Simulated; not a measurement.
# Mn3Ge3Yb3, PBE: a self-consistent calculation at fixed positions

Program: an electronic-structure code (development build), plane waves with its own PAW datasets. The cell is strained, with displaced atoms. It was generated, and needn't be a real material.

## Input

Lengths are in Å, energies in eV and positions fractional. Keys for the starting density, mixing and convergence are left out.

```yaml
crystal:
  lattice:
    - [7.333148, 0.133407, 0.302272]
    - [-3.55104, 5.821544, 0.007127]
    - [0.182588, 0.110388, 4.113583]
  atoms:
    - { symbol: Mn, position: [0.236901, 0.02313, 0.519639] }
    - { symbol: Mn, position: [0.831241, 0.815654, 0.590128] }
    - { symbol: Mn, position: [0.026991, 0.228607, 0.442304] }
    - { symbol: Ge, position: [0.327426, 0.703055, 0.488255] }
    - { symbol: Ge, position: [0.61269, 0.312783, 0.532037] }
    - { symbol: Yb, position: [0.586413, 0.037599, 0.911304] }
    - { symbol: Yb, position: [0.415348, 0.478752, 0.006789] }
    - { symbol: Yb, position: [0.979673, 0.596092, 0.908717] }
    - { symbol: Ge, position: [0.017842, 0.978576, 0.940664] }
kpoints:
  mp_grid: { grid: [3, 3, 5], shift: [0.5, 0.0, 0.0] }
magnetization:
  spin_polarized: false
scf:
  occupations: { method: fermi_dirac }
  lower_state_search: "off"
hamiltonian:
  pseudopotentials: { kind: paw }
  xc: pbe
basis:
  ecutwfc: 420
```

## Result

- Free energy: -65963.2676 eV per cell, -7329.2520 eV per atom (its zero depends on the PAW datasets)
- Energy extrapolated to zero smearing: -65962.9224 eV per cell
- Valence electrons: 159
- k-points at the start of the run: 23
- Spin: not polarised

Electrons near each atom are the smooth valence density's integral over a sphere (radii in Å: Mn 1.40, Ge 1.40, Yb 1.40). The spheres may overlap, only waves up to 11 Å⁻¹ are summed, and the values aren't ionic charges.

| Atom | Electrons |
|---|---|
| Mn 1 | 14.77 |
| Mn 2 | 14.90 |
| Mn 3 | 14.31 |
| Ge 4 | 13.08 |
| Ge 5 | 13.19 |
| Yb 6 | 22.21 |
| Yb 7 | 22.09 |
| Yb 8 | 22.24 |
| Ge 9 | 13.82 |

Long-wave Fourier components of the smooth valence density, as its integral over the cell times exp(-iG·r), in electrons:

| h k l | d, Å | Re | Im |
|---|---|---|---|
| 1 0 0 | 6.306 | 2.60 | -5.47 |
| 1 -1 0 | 6.114 | 3.39 | -7.38 |
| 0 1 0 | 5.879 | 6.61 | 3.45 |
| 0 0 1 | 4.098 | 5.75 | 29.1 |
| 2 -1 0 | 3.655 | 19.7 | -20.8 |
| 1 0 1 | 3.605 | -20.1 | 11.0 |
| 1 1 0 | 3.505 | 7.84 | 21.3 |
| 1 -1 1 | 3.475 | 9.05 | -4.80 |
| 0 1 1 | 3.446 | -25.5 | 15.2 |
| 1 -2 0 | 3.406 | -3.86 | -0.68 |
| 1 -1 -1 | 3.338 | -17.2 | 11.1 |
| 1 0 -1 | 3.289 | 5.55 | 2.81 |
| 0 1 -1 | 3.284 | -4.25 | -1.70 |
| 2 0 0 | 3.153 | 32.0 | 4.11 |

This state isn't known to be the ground state.
